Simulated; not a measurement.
# K2Cl2O6, PBE: a self-consistent calculation at fixed positions

Program: an electronic-structure code (development build), plane waves with its own PAW datasets. The cell is strained, with displaced atoms. It was generated, and needn't be a real material.

## Input

Lengths are in Å, energies in eV and positions fractional. Keys for the starting density, mixing and convergence are left out.

```yaml
crystal:
  lattice:
    - [4.619147, 0.041768, 0.012153]
    - [0.050229, 5.659821, -0.053108]
    - [2.207742, -0.04327, 6.665019]
  atoms:
    - { symbol: K, position: [0.681154, 0.273738, 0.712027] }
    - { symbol: K, position: [0.374021, 0.749216, 0.270423] }
    - { symbol: Cl, position: [0.964511, 0.246153, 0.156164] }
    - { symbol: Cl, position: [0.024123, 0.766528, 0.84333] }
    - { symbol: O, position: [0.287493, 0.264184, 0.103499] }
    - { symbol: O, position: [0.648416, 0.751732, 0.892107] }
    - { symbol: O, position: [0.857598, 0.484126, 0.294443] }
    - { symbol: O, position: [0.125547, 0.975995, 0.700629] }
    - { symbol: O, position: [0.131698, 0.538189, 0.71509] }
    - { symbol: O, position: [0.837269, 0.031543, 0.337614] }
kpoints:
  mp_grid: { grid: [4, 3, 3], shift: [0.0, 0.5, 0.5] }
magnetization:
  spin_polarized: false
scf:
  occupations: { method: fermi_dirac, width: 0.0298 }
  lower_state_search: "off"
hamiltonian:
  pseudopotentials: { kind: paw }
  xc: pbe
basis:
  ecutwfc: 420
```

## Result

- Free energy: -8629.9273 eV per cell, -862.9927 eV per atom (its zero depends on the PAW datasets)
- Energy extrapolated to zero smearing: -8629.9273 eV per cell
- Valence electrons: 68
- k-points at the start of the run: 19
- Spin: not polarised

Electrons near each atom are the smooth valence density's integral over a sphere (radii in Å: K 1.40, Cl 1.28, O 0.95). The spheres may overlap, only waves up to 11 Å⁻¹ are summed, and the values aren't ionic charges.

| Atom | Electrons |
|---|---|
| K 1 | 7.85 |
| K 2 | 7.85 |
| Cl 3 | 8.08 |
| Cl 4 | 7.98 |
| O 5 | 5.96 |
| O 6 | 5.64 |
| O 7 | 5.67 |
| O 8 | 5.77 |
| O 9 | 5.77 |
| O 10 | 5.55 |

Long-wave Fourier components of the smooth valence density, as the integral over the cell of the density times exp(-iG·r), in electrons:

| h k l | d, Å | Re | Im |
|---|---|---|---|
| 0 0 1 | 6.658 | 4.99 | 0.60 |
| 0 1 0 | 5.658 | -0.83 | 0.66 |
| 1 0 0 | 4.380 | 10.6 | 1.86 |
| 0 1 -1 | 4.353 | 3.09 | 0.55 |
| 1 0 1 | 4.347 | -1.00 | -0.70 |
| 0 1 1 | 4.272 | -6.04 | 1.12 |
| 1 1 0 | 3.503 | 5.25 | -2.88 |
| 1 1 1 | 3.465 | -20.1 | 1.07 |
| 1 -1 1 | 3.430 | 20.3 | 1.11 |
| 1 -1 0 | 3.426 | -3.98 | 2.90 |
| 0 0 2 | 3.329 | -24.9 | 0.96 |
| 1 0 -1 | 3.220 | -2.75 | -4.30 |
| 1 0 2 | 3.181 | -18.8 | -1.33 |
| 0 1 -2 | 2.893 | 17.9 | -3.18 |

This state isn't known to be the ground state.
